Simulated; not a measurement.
# Tl2Pt4Be2, PBE: a self-consistent calculation at fixed positions

Program: an electronic-structure code (development build), plane waves with its own PAW datasets. The cell is a known structure type with other elements put in, then strained and with its atoms displaced. It was generated, and needn't be a real material.

## Input

Lengths are in Å, energies in eV and positions fractional. Keys for the starting density, mixing and convergence are left out.

```yaml
crystal:
  lattice:
    - [-0.020002, 0.003285, 5.644159]
    - [3.601064, -3.626865, 2.807111]
    - [3.589379, 3.595178, -2.832825]
  atoms:
    - { symbol: Tl, position: [0.252882, 0.995915, 0.006604] }
    - { symbol: Tl, position: [0.733919, 0.002725, 0.989798] }
    - { symbol: Pt, position: [0.67778, 0.505836, 0.834662] }
    - { symbol: Pt, position: [0.169406, 0.170554, 0.506645] }
    - { symbol: Pt, position: [0.338119, 0.486162, 0.166985] }
    - { symbol: Pt, position: [0.817436, 0.84578, 0.49512] }
    - { symbol: Be, position: [0.747099, 0.500396, 0.500747] }
    - { symbol: Be, position: [0.248208, 0.498608, 0.495168] }
kpoints:
  mp_grid: { grid: [4, 4, 4], shift: [0.5, 0.0, 0.0] }
magnetization:
  spin_polarized: false
scf:
  occupations: { method: fermi_dirac, width: 0.0403 }
  lower_state_search: "off"
hamiltonian:
  pseudopotentials: { kind: paw }
  xc: pbe
basis:
  ecutwfc: 420
```

## Result

- Free energy: -73164.2172 eV per cell, -9145.5272 eV per atom (its zero depends on the PAW datasets)
- Energy extrapolated to zero smearing: -73164.2024 eV per cell
- Valence electrons: 102
- k-points at the start of the run: 32
- Spin: not polarised

Electrons near each atom are the smooth valence density's integral over a sphere (radii in Å: Tl 1.40, Pt 1.40, Be 1.31). The spheres may overlap, only waves up to 11 Å⁻¹ are summed, and the values aren't ionic charges.

| Atom | Electrons |
|---|---|
| Tl 1 | 11.32 |
| Tl 2 | 11.33 |
| Pt 3 | 16.90 |
| Pt 4 | 16.91 |
| Pt 5 | 16.92 |
| Pt 6 | 16.87 |
| Be 7 | 2.59 |
| Be 8 | 2.45 |

Long-wave Fourier components of the smooth valence density, as its integral over the cell times exp(-iG·r), in electrons:

| h k l | d, Å | Re | Im |
|---|---|---|---|
| 0 1 0 | 5.119 | 3.30 | -1.48 |
| 0 0 1 | 5.074 | 2.62 | 0.28 |
| 1 0 -1 | 4.455 | 0.90 | -1.31 |
| 1 0 0 | 4.450 | -2.10 | 1.17 |
| 1 1 -1 | 4.445 | -1.76 | 0.27 |
| 1 1 0 | 4.424 | -3.55 | -0.19 |
| 0 1 -1 | 3.613 | -7.04 | 0.17 |
| 0 1 1 | 3.595 | -8.15 | 0.71 |
| 2 1 -1 | 2.822 | 27.1 | -1.68 |
| 1 -1 0 | 2.815 | 30.2 | 1.01 |
| 1 -1 -1 | 2.812 | -30.1 | -1.34 |
| 1 2 -1 | 2.804 | 33.3 | -1.07 |
| 1 1 -2 | 2.797 | -28.7 | 0.28 |
| 1 0 -2 | 2.796 | 31.1 | -0.24 |

This state isn't known to be the ground state.
